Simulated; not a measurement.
# Ge4Nd2Ti4, PBE +U: a self-consistent calculation at fixed positions

Program: an electronic-structure code (development build), plane waves with its own PAW datasets. The cell is a known structure type with other elements put in, at an estimated volume. It was generated, and needn't be a real material.

## Input

Lengths are in Å, energies in eV and positions fractional. Keys for the starting density, mixing and convergence are left out.

```yaml
crystal:
  lattice:
    - [0.0, 4.24903838, 0.0]
    - [8.49807676, 0.0, 0.0]
    - [2.12451919, 2.12451919, -5.04359859]
  atoms:
    - { symbol: Ge, position: [0.375, 0.1875, 0.25] }
    - { symbol: Ge, position: [0.375, 0.6875, 0.25] }
    - { symbol: Ge, position: [0.625, 0.3125, 0.75] }
    - { symbol: Ge, position: [0.625, 0.8125, 0.75] }
    - { symbol: Nd, position: [0.0, 0.0, 0.0], spin: 3.0 }
    - { symbol: Nd, position: [0.0, 0.5, 0.0], spin: -3.0 }
    - { symbol: Ti, position: [0.75, 0.125, 0.5], spin: 1.0 }
    - { symbol: Ti, position: [0.75, 0.625, 0.5], spin: -1.0 }
    - { symbol: Ti, position: [0.25, 0.375, 0.5], spin: 1.0 }
    - { symbol: Ti, position: [0.25, 0.875, 0.5], spin: -1.0 }
kpoints:
  mp_grid: { grid: [5, 3, 4], shift: [0.5, 0.0, 0.5] }
magnetization:
  spin_polarized: true
scf:
  occupations: { method: cold, width: 0.0373 }
hamiltonian:
  pseudopotentials: { kind: paw }
  xc: pbe
  hubbard:
    projectors: all-electron-ortho-atomic
    sites:
      - { species: Nd, l: f, u_eff: 6.44 }
      - { species: Ti, l: d, u_eff: 6.95 }
basis:
  ecutwfc: 420
```

## Result

- Free energy: -41820.3494 eV per cell, -4182.0349 eV per atom (its zero depends on the PAW datasets)
- Energy extrapolated to zero smearing: -41820.3495 eV per cell
- Valence electrons: 132
- k-points at the start of the run: 30
- Spin: collinear
- Total spin moment of the cell: about 0.0 μB

Electrons near each atom are the smooth valence density's integral over a sphere (radii in Å: Ge 1.40, Nd 1.40, Ti 1.40). The spheres may overlap, only waves up to 11 Å⁻¹ are summed, and the values aren't ionic charges. The spin moments are the program's own, from other spheres that don't overlap.

| Atom | Electrons | Spin moment, μB |
|---|---|---|
| Ge 1 | 13.54 | -0.03 |
| Ge 2 | 13.54 | 0.03 |
| Ge 3 | 13.54 | -0.04 |
| Ge 4 | 13.54 | 0.04 |
| Nd 5 | 11.57 | 3.07 |
| Nd 6 | 11.57 | -3.07 |
| Ti 7 | 11.20 | 1.32 |
| Ti 8 | 11.20 | -1.32 |
| Ti 9 | 11.20 | 1.31 |
| Ti 10 | 11.20 | -1.31 |

Long-wave Fourier components of the smooth valence density, as its integral over the cell times exp(-iG·r), in electrons:

| h k l | d, Å | Re | Im |
|---|---|---|---|
| 0 0 1 | 5.044 | -18.6 | 0.00 |
| 0 2 0 | 3.916 | -14.1 | 0.01 |
| 0 2 1 | 3.916 | -14.3 | 0.00 |
| 1 0 0 | 3.916 | -14.2 | 0.00 |
| 1 0 1 | 3.916 | -14.2 | 0.00 |
| 1 2 1 | 3.005 | 22.8 | 0.01 |
| 1 -2 0 | 3.005 | 22.8 | -0.01 |
| 0 2 2 | 2.637 | 36.5 | -0.01 |
| 0 2 -1 | 2.637 | 36.3 | 0.01 |
| 1 0 2 | 2.637 | 36.3 | 0.00 |
| 1 0 -1 | 2.637 | 36.3 | 0.00 |
| 1 2 0 | 2.581 | 36.0 | 0.00 |
| 1 2 2 | 2.581 | 35.9 | 0.00 |
| 1 -2 1 | 2.581 | 36.0 | 0.00 |

A later search on this cell and these settings reached a lower state, so the state above isn't the ground state. An open f shell has many self-consistent states, and a run often ends in a higher one.
